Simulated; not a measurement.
# F2HNa, r2SCAN: a self-consistent calculation at fixed positions

Program: an electronic-structure code (development build), plane waves with its own PAW datasets. The cell is a crystal's, with a point defect. It was generated, and needn't be a real material.

## Input

Lengths are in Å, energies in eV and positions fractional. Keys for the starting density, mixing and convergence are left out.

```yaml
crystal:
  lattice:
    - [1.728884, 2.895255, 0.082154]
    - [-1.58592, 2.812714, 0.032377]
    - [0.018017, -1.815413, 4.517478]
  atoms:
    - { symbol: F, position: [0.521791, 0.503194, 0.486019] }
    - { symbol: H, position: [0.393352, 0.481678, 0.240656] }
    - { symbol: F, position: [0.573055, 0.620285, 0.763373] }
    - { symbol: Na, position: [0.051277, 0.978482, 0.997946] }
kpoints:
  mp_grid: { grid: [6, 7, 4], shift: [0.0, 0.0, 0.0] }
magnetization:
  spin_polarized: false
scf:
  occupations: { method: fermi_dirac }
  lower_state_search: "off"
hamiltonian:
  pseudopotentials: { kind: paw }
  xc: r2scan
basis:
  ecutwfc: 500
```

## Result

- Free energy: -3116.4104 eV per cell, -779.1026 eV per atom (its zero depends on the PAW datasets)
- Energy extrapolated to zero smearing: -3116.4104 eV per cell
- Valence electrons: 24
- k-points at the start of the run: 86
- Spin: not polarised

Electrons near each atom are the smooth valence density's integral over a sphere (radii in Å: F 0.96, H 0.66, Na 1.40). The spheres may overlap, only waves up to 11 Å⁻¹ are summed, and the values aren't ionic charges.

| Atom | Electrons |
|---|---|
| F 1 | 7.23 |
| H 2 | 0.83 |
| F 3 | 7.20 |
| Na 4 | 8.60 |

Long-wave Fourier components of the smooth valence density, as its integral over the cell times exp(-iG·r), in electrons:

| h k l | d, Å | Re | Im |
|---|---|---|---|
| 0 0 1 | 4.552 | 2.18 | 4.85 |
| 1 0 0 | 2.887 | -4.24 | 0.55 |
| 1 1 -1 | 2.769 | -3.71 | -1.75 |
| 0 1 0 | 2.744 | -3.07 | 4.39 |
| 1 1 0 | 2.666 | 13.3 | -6.19 |
| 1 0 -1 | 2.647 | 12.9 | 0.95 |
| 0 1 -1 | 2.598 | 14.1 | 3.48 |
| 0 0 2 | 2.276 | 5.28 | 1.84 |
| 1 0 1 | 2.272 | 7.21 | -5.40 |
| 0 1 1 | 2.161 | 6.39 | -1.18 |
| 1 1 -2 | 2.148 | 6.83 | 0.80 |
| 1 1 1 | 2.010 | 5.61 | 0.05 |
| 0 1 -2 | 1.961 | 5.19 | -0.79 |
| 1 0 -2 | 1.954 | 5.47 | -1.41 |

This state isn't known to be the ground state.
